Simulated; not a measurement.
# Cu2ZnSnS4, PBE: a self-consistent calculation at fixed positions

Program: an electronic-structure code (development build), plane waves with its own PAW datasets. The cell is strained, with displaced atoms. It was generated, and needn't be a real material.

## Input

Lengths are in Å, energies in eV and positions fractional. Keys for the starting density, mixing and convergence are left out.

```yaml
crystal:
  lattice:
    - [-0.024604, 5.4362, -0.0912]
    - [5.58174, -0.024604, 0.025905]
    - [2.752708, 2.79684, -5.469789]
  atoms:
    - { symbol: Cu, position: [0.005187, 0.960185, 0.028552] }
    - { symbol: Cu, position: [0.759956, 0.236979, 0.502065] }
    - { symbol: Zn, position: [0.199896, 0.748822, 0.512699] }
    - { symbol: Sn, position: [0.474448, 0.518957, 0.989007] }
    - { symbol: S, position: [0.373788, 0.892351, 0.740644] }
    - { symbol: S, position: [0.121121, 0.123975, 0.228177] }
    - { symbol: S, position: [0.884968, 0.380192, 0.758317] }
    - { symbol: S, position: [0.64336, 0.650293, 0.258343] }
kpoints:
  mp_grid: { grid: [4, 4, 4], shift: [0.0, 0.5, 0.5] }
magnetization:
  spin_polarized: false
scf:
  occupations: { method: fermi_dirac }
  lower_state_search: "off"
hamiltonian:
  pseudopotentials: { kind: paw }
  xc: pbe
basis:
  ecutwfc: 420
```

## Result

- Free energy: -26204.7097 eV per cell, -3275.5887 eV per atom (its zero depends on the PAW datasets)
- Energy extrapolated to zero smearing: -26204.7071 eV per cell
- Valence electrons: 88
- k-points at the start of the run: 32
- Spin: not polarised

Electrons near each atom are the smooth valence density's integral over a sphere (radii in Å: Cu 1.40, Zn 1.40, Sn 1.40, S 1.32). The spheres may overlap, only waves up to 11 Å⁻¹ are summed, and the values aren't ionic charges.

| Atom | Electrons |
|---|---|
| Cu 1 | 18.94 |
| Cu 2 | 18.53 |
| Zn 3 | 11.42 |
| Sn 4 | 12.36 |
| S 5 | 5.49 |
| S 6 | 5.53 |
| S 7 | 5.43 |
| S 8 | 5.41 |

Long-wave Fourier components of the smooth valence density, as its integral over the cell times exp(-iG·r), in electrons:

| h k l | d, Å | Re | Im |
|---|---|---|---|
| 0 0 1 | 5.435 | 0.99 | -1.24 |
| 0 1 0 | 4.984 | 7.67 | -0.99 |
| 0 1 1 | 4.947 | 5.10 | 7.27 |
| 1 0 1 | 4.927 | 3.94 | -13.5 |
| 1 0 0 | 4.796 | 11.1 | 5.22 |
| 1 -1 0 | 3.910 | -0.22 | -2.44 |
| 1 1 1 | 3.877 | 0.57 | -0.84 |
| 1 -1 1 | 3.221 | 45.5 | -15.9 |
| 1 1 2 | 3.182 | 47.4 | 11.9 |
| 1 1 0 | 3.130 | 44.6 | -4.60 |
| 1 -1 -1 | 3.129 | 45.4 | 12.7 |
| 1 0 2 | 3.062 | 6.93 | -2.22 |
| 0 1 -1 | 3.052 | 4.41 | 13.5 |
| 0 1 2 | 3.026 | 7.76 | -9.31 |

This state isn't known to be the ground state.
